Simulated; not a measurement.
# Ge8Tb4Pt4, PBE: a self-consistent calculation at fixed positions

Program: an electronic-structure code (development build), plane waves with its own PAW datasets. The cell is disordered. It was generated, and needn't be a real material.

## Input

Lengths are in Å, energies in eV and positions fractional. Keys for the starting density, mixing and convergence are left out.

```yaml
crystal:
  lattice:
    - [8.140026, -0.99887, -0.861297]
    - [0.894167, 6.565379, 0.328899]
    - [-0.041155, 0.255692, 5.832012]
  atoms:
    - { symbol: Ge, position: [0.558923, 0.910326, 0.59911] }
    - { symbol: Ge, position: [0.692229, 0.01733, 0.965649] }
    - { symbol: Ge, position: [0.737903, 0.133858, 0.411472] }
    - { symbol: Ge, position: [0.800652, 0.412389, 0.640936] }
    - { symbol: Ge, position: [0.769966, 0.351509, 0.043563] }
    - { symbol: Ge, position: [0.191016, 0.318538, 0.978663] }
    - { symbol: Tb, position: [0.316932, 0.689727, 0.345799] }
    - { symbol: Tb, position: [0.475115, 0.332599, 0.740345] }
    - { symbol: Pt, position: [0.855861, 0.704145, 0.92597] }
    - { symbol: Pt, position: [0.024417, 0.446853, 0.268318] }
    - { symbol: Pt, position: [0.52877, 0.705102, 0.971391] }
    - { symbol: Pt, position: [0.068974, 0.578272, 0.671236] }
    - { symbol: Ge, position: [0.596522, 0.452365, 0.312508] }
    - { symbol: Ge, position: [0.416973, 0.172139, 0.242664] }
    - { symbol: Tb, position: [0.013369, 0.010772, 0.209571] }
    - { symbol: Tb, position: [0.233214, 0.947982, 0.779184] }
kpoints:
  mp_grid: { grid: [3, 3, 3], shift: [0.5, 0.5, 0.5] }
magnetization:
  spin_polarized: false
scf:
  occupations: { method: fermi_dirac }
  lower_state_search: "off"
hamiltonian:
  pseudopotentials: { kind: paw }
  xc: pbe
basis:
  ecutwfc: 420
```

## Result

- Free energy: -124207.5178 eV per cell, -7762.9699 eV per atom (its zero depends on the PAW datasets)
- Energy extrapolated to zero smearing: -124205.9413 eV per cell
- Valence electrons: 260
- k-points at the start of the run: 14
- Spin: not polarised

Electrons near each atom are the smooth valence density's integral over a sphere (radii in Å: Ge 1.40, Tb 1.40, Pt 1.40). The spheres may overlap, only waves up to 11 Å⁻¹ are summed, and the values aren't ionic charges.

| Atom | Electrons |
|---|---|
| Ge 1 | 13.22 |
| Ge 2 | 13.33 |
| Ge 3 | 13.33 |
| Ge 4 | 13.33 |
| Ge 5 | 13.61 |
| Ge 6 | 13.26 |
| Tb 7 | 16.99 |
| Tb 8 | 17.10 |
| Pt 9 | 17.14 |
| Pt 10 | 17.11 |
| Pt 11 | 17.20 |
| Pt 12 | 17.13 |
| Ge 13 | 13.55 |
| Ge 14 | 13.08 |
| Tb 15 | 17.01 |
| Tb 16 | 16.98 |

Long-wave Fourier components of the smooth valence density, as its integral over the cell times exp(-iG·r), in electrons:

| h k l | d, Å | Re | Im |
|---|---|---|---|
| 1 0 0 | 8.188 | -9.19 | 13.4 |
| 0 1 0 | 6.605 | -18.4 | -9.04 |
| 0 0 1 | 5.772 | 20.7 | -1.53 |
| 1 1 0 | 5.189 | 0.95 | -1.14 |
| 1 -1 0 | 5.094 | -27.4 | -7.75 |
| 1 0 -1 | 5.004 | 6.97 | 17.8 |
| 0 1 1 | 4.563 | -12.5 | 1.83 |
| 1 0 1 | 4.476 | 6.35 | -0.18 |
| 0 1 -1 | 4.158 | 23.4 | 3.64 |
| 1 -1 -1 | 4.129 | 15.5 | 6.04 |
| 2 0 0 | 4.094 | 5.72 | -12.0 |
| 1 1 -1 | 3.861 | -15.0 | 16.5 |
| 1 1 1 | 3.857 | -20.1 | -35.6 |
| 1 -1 1 | 3.571 | 55.8 | -4.26 |

This state isn't known to be the ground state.
